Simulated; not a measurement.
# Se2Sc2, PBE: a self-consistent calculation at fixed positions

Program: an electronic-structure code (development build), plane waves with its own PAW datasets. The cell is disordered. It was generated, and needn't be a real material.

## Input

Lengths are in Å, energies in eV and positions fractional. Keys for the starting density, mixing and convergence are left out.

```yaml
crystal:
  lattice:
    - [4.827612, -0.995832, 0.542771]
    - [0.413729, 4.182804, 0.455911]
    - [0.880356, -0.919639, 4.373062]
  atoms:
    - { symbol: Se, position: [0.380123, 0.389106, 0.364353] }
    - { symbol: Se, position: [0.22622, 0.545477, 0.93343] }
    - { symbol: Sc, position: [0.846235, 0.017723, 0.142379] }
    - { symbol: Sc, position: [0.810618, 0.534562, 0.638876] }
kpoints:
  mp_grid: { grid: [4, 4, 4], shift: [0.0, 0.0, 0.0] }
magnetization:
  spin_polarized: false
scf:
  occupations: { method: fermi_dirac }
  lower_state_search: "off"
hamiltonian:
  pseudopotentials: { kind: paw }
  xc: pbe
basis:
  ecutwfc: 420
```

## Result

- Free energy: -15211.2577 eV per cell, -3802.8144 eV per atom (its zero depends on the PAW datasets)
- Energy extrapolated to zero smearing: -15211.1955 eV per cell
- Valence electrons: 54
- k-points at the start of the run: 36
- Spin: not polarised

Electrons near each atom are the smooth valence density's integral over a sphere (radii in Å: Se 1.40, Sc 1.40). The spheres may overlap, only waves up to 11 Å⁻¹ are summed, and the values aren't ionic charges.

| Atom | Electrons |
|---|---|
| Se 1 | 15.18 |
| Se 2 | 15.25 |
| Sc 3 | 9.54 |
| Sc 4 | 9.59 |

Long-wave Fourier components of the smooth valence density, as the integral over the cell of the density times exp(-iG·r), in electrons:

| h k l | d, Å | Re | Im |
|---|---|---|---|
| 1 0 0 | 4.663 | 0.16 | -7.63 |
| 0 0 1 | 4.288 | 3.12 | -4.55 |
| 0 1 0 | 4.205 | -22.1 | -3.84 |
| 1 0 1 | 3.850 | 6.61 | 0.11 |
| 1 -1 0 | 3.237 | 8.55 | 10.2 |
| 0 1 -1 | 3.080 | 12.2 | 13.9 |
| 1 1 0 | 3.019 | 3.44 | 21.2 |
| 1 -1 1 | 2.997 | -3.33 | 2.92 |
| 0 1 1 | 2.930 | -4.30 | -1.27 |
| 1 0 -1 | 2.739 | 8.61 | -10.5 |
| 1 1 1 | 2.705 | 15.3 | 2.51 |
| 2 0 1 | 2.408 | 1.94 | -13.2 |
| 2 0 0 | 2.332 | -13.3 | 14.5 |
| 1 -1 -1 | 2.305 | -11.4 | 23.4 |

This state isn't known to be the ground state.
